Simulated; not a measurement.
# Mn8Ti4, a composed functional: a self-consistent calculation at fixed positions

Program: an electronic-structure code (development build), plane waves with its own PAW datasets. The cell matches entry 1523640 of the Crystallography Open Database, at 1.020 times its volume per atom.

## Input

Lengths are in Å, energies in eV and positions fractional. Keys for the starting density, mixing and convergence are left out.

```yaml
crystal:
  lattice:
    - [4.85267826, 0.0, 0.0]
    - [-2.42633913, 4.20254019, 0.0]
    - [0.0, 0.0, 7.9686615]
  atoms:
    - { symbol: Mn, position: [0.827, 0.654, 0.25] }
    - { symbol: Mn, position: [0.173, 0.827, 0.75] }
    - { symbol: Mn, position: [0.346, 0.173, 0.25] }
    - { symbol: Mn, position: [0.173, 0.346, 0.75] }
    - { symbol: Mn, position: [0.827, 0.173, 0.25] }
    - { symbol: Mn, position: [0.654, 0.827, 0.75] }
    - { symbol: Mn, position: [0.0, 0.0, 0.0] }
    - { symbol: Mn, position: [0.0, 0.0, 0.5] }
    - { symbol: Ti, position: [0.3333, 0.6667, 0.435] }
    - { symbol: Ti, position: [0.6666, 0.3333, 0.935] }
    - { symbol: Ti, position: [0.3333, 0.6667, 0.065] }
    - { symbol: Ti, position: [0.6667, 0.3334, 0.565] }
kpoints:
  mp_grid: { grid: [4, 4, 3], shift: [0.0, 0.0, 0.0] }
magnetization:
  spin_polarized: false
scf:
  occupations: { method: fermi_dirac }
  lower_state_search: "off"
hamiltonian:
  pseudopotentials: { kind: paw }
  xc:
    exchange: { pbe: { weight: 1.0, kappa: 0.501, mu: 0.2715 } }
    correlation: pbe
basis:
  ecutwfc: 420
```

## Result

- Free energy: -41306.7109 eV per cell, -3442.2259 eV per atom (its zero depends on the PAW datasets)
- Energy extrapolated to zero smearing: -41306.4037 eV per cell
- Valence electrons: 168
- k-points at the start of the run: 17
- Spin: not polarised

Electrons near each atom are the smooth valence density's integral over a sphere (radii in Å: Mn 1.40, Ti 1.40). The spheres may overlap, only waves up to 11 Å⁻¹ are summed, and the values aren't ionic charges.

| Atom | Electrons |
|---|---|
| Mn 1 | 15.01 |
| Mn 2 | 15.01 |
| Mn 3 | 15.01 |
| Mn 4 | 15.01 |
| Mn 5 | 15.01 |
| Mn 6 | 15.01 |
| Mn 7 | 14.93 |
| Mn 8 | 14.93 |
| Ti 9 | 10.90 |
| Ti 10 | 10.90 |
| Ti 11 | 10.90 |
| Ti 12 | 10.90 |

Long-wave Fourier components of the smooth valence density, as its integral over the cell times exp(-iG·r), in electrons:

| h k l | d, Å | Re | Im |
|---|---|---|---|
| 1 -1 0 | 4.202 | 15.4 | -0.01 |
| 0 1 0 | 4.202 | 15.4 | 0.00 |
| 1 0 0 | 4.202 | 15.4 | 0.00 |
| 0 0 2 | 3.984 | -24.0 | 0.00 |
| 1 -1 1 | 3.717 | -10.5 | 0.00 |
| 1 -1 -1 | 3.717 | 10.5 | 0.00 |
| 0 1 1 | 3.717 | -10.5 | 0.00 |
| 0 1 -1 | 3.717 | 10.5 | 0.00 |
| 1 0 1 | 3.717 | 10.5 | 0.00 |
| 1 0 -1 | 3.717 | -10.5 | 0.00 |
| 1 -1 2 | 2.891 | 3.36 | 0.00 |
| 1 -1 -2 | 2.891 | 3.36 | 0.00 |
| 0 1 2 | 2.891 | 3.36 | 0.00 |
| 0 1 -2 | 2.891 | 3.36 | 0.00 |

This state isn't known to be the ground state.
